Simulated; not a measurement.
# Sr, PBE: a self-consistent calculation at fixed positions

Program: an electronic-structure code (development build), plane waves with its own PAW datasets. The system is an isolated atom, molecule or cluster in a periodic box.

## Input

Lengths are in Å, energies in eV and positions fractional. Keys for the starting density, mixing and convergence are left out.

```yaml
crystal:
  lattice:
    - [11.24411, 0.0, 0.0]
    - [0.0, 9.474595, 0.0]
    - [0.0, 0.0, 9.813815]
  atoms:
    - { symbol: Sr, position: [0.029397, 0.243689, 0.57095] }
kpoints:
  mp_grid: { grid: [1, 1, 1], shift: [0.0, 0.0, 0.0] }
magnetization:
  spin_polarized: false
scf:
  occupations: { method: cold, width: 0.0432 }
  lower_state_search: "off"
hamiltonian:
  pseudopotentials: { kind: paw }
  xc: pbe
basis:
  ecutwfc: 420
```

## Result

- Free energy: -3542.6706 eV per cell, -3542.6706 eV per atom (its zero depends on the PAW datasets)
- Energy extrapolated to zero smearing: -3542.6706 eV per cell
- Valence electrons: 10
- k-points at the start of the run: 1
- Spin: not polarised

Electrons near each atom are the smooth valence density's integral over a sphere (radii in Å: Sr 1.40). The spheres may overlap, only waves up to 11 Å⁻¹ are summed, and the values aren't ionic charges.

| Atom | Electrons |
|---|---|
| Sr 1 | 7.87 |

Long-wave Fourier components of the smooth valence density, as its integral over the cell times exp(-iG·r), in electrons:

| h k l | d, Å | Re | Im |
|---|---|---|---|
| 1 0 0 | 11.244 | 9.00 | -1.68 |
| 0 0 1 | 9.814 | -8.04 | 3.84 |
| 0 1 0 | 9.475 | 0.35 | -8.82 |
| 1 0 1 | 7.394 | -6.67 | 4.87 |
| 1 0 -1 | 7.394 | -7.98 | -2.13 |
| 1 1 0 | 7.245 | -1.18 | -8.11 |
| 1 -1 0 | 7.245 | 1.82 | 7.99 |
| 0 1 1 | 6.816 | 3.17 | 7.36 |
| 0 1 -1 | 6.816 | -3.74 | 7.09 |
| 1 1 1 | 5.829 | 4.18 | 6.23 |
| 1 1 -1 | 5.829 | -2.22 | 7.17 |
| 1 -1 1 | 5.829 | -4.66 | -5.88 |
| 1 -1 -1 | 5.829 | 1.65 | -7.32 |
| 2 0 0 | 5.622 | 6.90 | -2.67 |

This state isn't known to be the ground state.
